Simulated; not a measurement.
# Au12, r2SCAN: a self-consistent calculation at fixed positions

Program: an electronic-structure code (development build), plane waves with its own PAW datasets. The cell is a slab in vacuum. It was generated, and needn't be a real material.

## Input

Lengths are in Å, energies in eV and positions fractional. Keys for the starting density, mixing and convergence are left out.

```yaml
crystal:
  lattice:
    - [2.987488, 0.0, 0.0]
    - [1.38365, 2.599445, 0.0]
    - [0.0, 0.0, 39.395347]
  atoms:
    - { symbol: Au, position: [0.126494, 0.168361, 0.030844] }
    - { symbol: Au, position: [0.481069, 0.540472, 0.09285] }
    - { symbol: Au, position: [0.729128, 0.883103, 0.155704] }
    - { symbol: Au, position: [0.999909, 0.256416, 0.212546] }
    - { symbol: Au, position: [0.284943, 0.584293, 0.276592] }
    - { symbol: Au, position: [0.521696, 0.007974, 0.340338] }
    - { symbol: Au, position: [0.797004, 0.434839, 0.402621] }
    - { symbol: Au, position: [0.056249, 0.780645, 0.464966] }
    - { symbol: Au, position: [0.405382, 0.100504, 0.52106] }
    - { symbol: Au, position: [0.623924, 0.518903, 0.586289] }
    - { symbol: Au, position: [0.973141, 0.844094, 0.649451] }
    - { symbol: Au, position: [0.177203, 0.164312, 0.711188] }
kpoints:
  mp_grid: { grid: [7, 7, 1], shift: [0.5, 0.0, 0.0] }
magnetization:
  spin_polarized: false
scf:
  occupations: { method: gaussian, width: 0.021 }
  lower_state_search: "off"
hamiltonian:
  pseudopotentials: { kind: paw }
  xc: r2scan
basis:
  ecutwfc: 500
```

## Result

- Free energy: -157960.3139 eV per cell, -13163.3595 eV per atom (its zero depends on the PAW datasets)
- Energy extrapolated to zero smearing: -157960.3131 eV per cell
- Valence electrons: 228
- k-points at the start of the run: 25
- Spin: not polarised

Electrons near each atom are the smooth valence density's integral over a sphere (radii in Å: Au 1.40). The spheres may overlap, only waves up to 11 Å⁻¹ are summed, and the values aren't ionic charges.

| Atom | Electrons |
|---|---|
| Au 1 | 17.69 |
| Au 2 | 17.75 |
| Au 3 | 17.81 |
| Au 4 | 17.80 |
| Au 5 | 17.73 |
| Au 6 | 17.74 |
| Au 7 | 17.76 |
| Au 8 | 17.82 |
| Au 9 | 17.80 |
| Au 10 | 17.72 |
| Au 11 | 17.75 |
| Au 12 | 17.70 |

Long-wave Fourier components of the smooth valence density, as its integral over the cell times exp(-iG·r), in electrons:

| h k l | d, Å | Re | Im |
|---|---|---|---|
| 0 0 1 | 39.395 | -48.7 | -51.9 |
| 0 0 2 | 19.698 | 3.31 | -49.6 |
| 0 0 3 | 13.132 | 13.3 | -15.7 |
| 0 0 4 | 9.849 | -0.93 | 3.29 |
| 0 0 5 | 7.879 | -10.7 | -13.4 |
| 0 0 6 | 6.566 | 7.25 | -18.7 |
| 0 0 7 | 5.628 | 4.35 | -8.85 |
| 0 0 8 | 4.924 | -2.57 | 0.12 |
| 0 0 9 | 4.377 | -11.9 | -10.0 |
| 0 0 10 | 3.939 | 9.18 | -9.64 |
| 0 0 11 | 3.581 | 6.29 | -5.69 |
| 0 0 12 | 3.283 | 1.25 | -5.60 |
| 0 0 13 | 3.030 | -19.1 | -18.2 |
| 0 0 14 | 2.814 | 12.3 | -19.7 |

This state isn't known to be the ground state.
